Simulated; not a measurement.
# Pd3Cd3Pr3, a composed functional: a self-consistent calculation at fixed positions

Program: an electronic-structure code (development build), plane waves with its own PAW datasets. The cell is strained, with displaced atoms. It was generated, and needn't be a real material.

## Input

Lengths are in Å, energies in eV and positions fractional. Keys for the starting density, mixing and convergence are left out.

```yaml
crystal:
  lattice:
    - [7.710646, -0.002195, 0.003434]
    - [-3.857224, 6.623734, -0.008761]
    - [0.001806, -0.004277, 4.035184]
  atoms:
    - { symbol: Pd, position: [0.327053, 0.674037, 0.017125] }
    - { symbol: Pd, position: [0.665956, 0.336721, 0.998994] }
    - { symbol: Cd, position: [0.274005, 0.020349, 0.99467] }
    - { symbol: Cd, position: [0.770201, 0.770406, 0.968884] }
    - { symbol: Cd, position: [0.011938, 0.260241, 0.972802] }
    - { symbol: Pd, position: [0.011027, 0.002985, 0.503344] }
    - { symbol: Pr, position: [0.562275, 0.998749, 0.557678] }
    - { symbol: Pr, position: [0.405955, 0.440857, 0.46956] }
    - { symbol: Pr, position: [0.976068, 0.58102, 0.519092] }
kpoints:
  mp_grid: { grid: [3, 3, 5], shift: [0.0, 0.5, 0.5] }
magnetization:
  spin_polarized: false
scf:
  occupations: { method: fermi_dirac }
  lower_state_search: "off"
hamiltonian:
  pseudopotentials: { kind: paw }
  xc:
    exchange: { pbe: { weight: 1.0, kappa: 1.04, mu: 0.2197 } }
    correlation: lyp
basis:
  ecutwfc: 420
```

## Result

- Free energy: -66488.4077 eV per cell, -7387.6009 eV per atom (its zero depends on the PAW datasets)
- Energy extrapolated to zero smearing: -66487.7068 eV per cell
- Valence electrons: 153
- k-points at the start of the run: 23
- Spin: not polarised

Electrons near each atom are the smooth valence density's integral over a sphere (radii in Å: Pd 1.40, Cd 1.40, Pr 1.40). The spheres may overlap, only waves up to 11 Å⁻¹ are summed, and the values aren't ionic charges.

| Atom | Electrons |
|---|---|
| Pd 1 | 17.39 |
| Pd 2 | 17.37 |
| Cd 3 | 18.93 |
| Cd 4 | 18.89 |
| Cd 5 | 18.87 |
| Pd 6 | 17.35 |
| Pr 7 | 10.47 |
| Pr 8 | 10.44 |
| Pr 9 | 10.45 |

Long-wave Fourier components of the smooth valence density, as its integral over the cell times exp(-iG·r), in electrons:

| h k l | d, Å | Re | Im |
|---|---|---|---|
| 1 -1 0 | 6.665 | 9.36 | -1.83 |
| 1 0 0 | 6.662 | 10.1 | -3.07 |
| 0 1 0 | 6.623 | 11.1 | -0.80 |
| 0 0 1 | 4.035 | 38.2 | 7.44 |
| 2 -1 0 | 3.855 | 24.0 | 17.8 |
| 1 -2 0 | 3.832 | 17.8 | -18.7 |
| 1 1 0 | 3.830 | 10.0 | -16.4 |
| 1 -1 1 | 3.455 | -8.59 | -0.30 |
| 1 0 -1 | 3.452 | -1.55 | -3.63 |
| 1 0 1 | 3.451 | -11.9 | 2.99 |
| 0 1 -1 | 3.449 | -4.61 | -6.74 |
| 1 -1 -1 | 3.449 | -6.73 | 0.04 |
| 0 1 1 | 3.443 | -4.27 | 2.08 |
| 2 -2 0 | 3.333 | -1.12 | 2.85 |

This state isn't known to be the ground state.
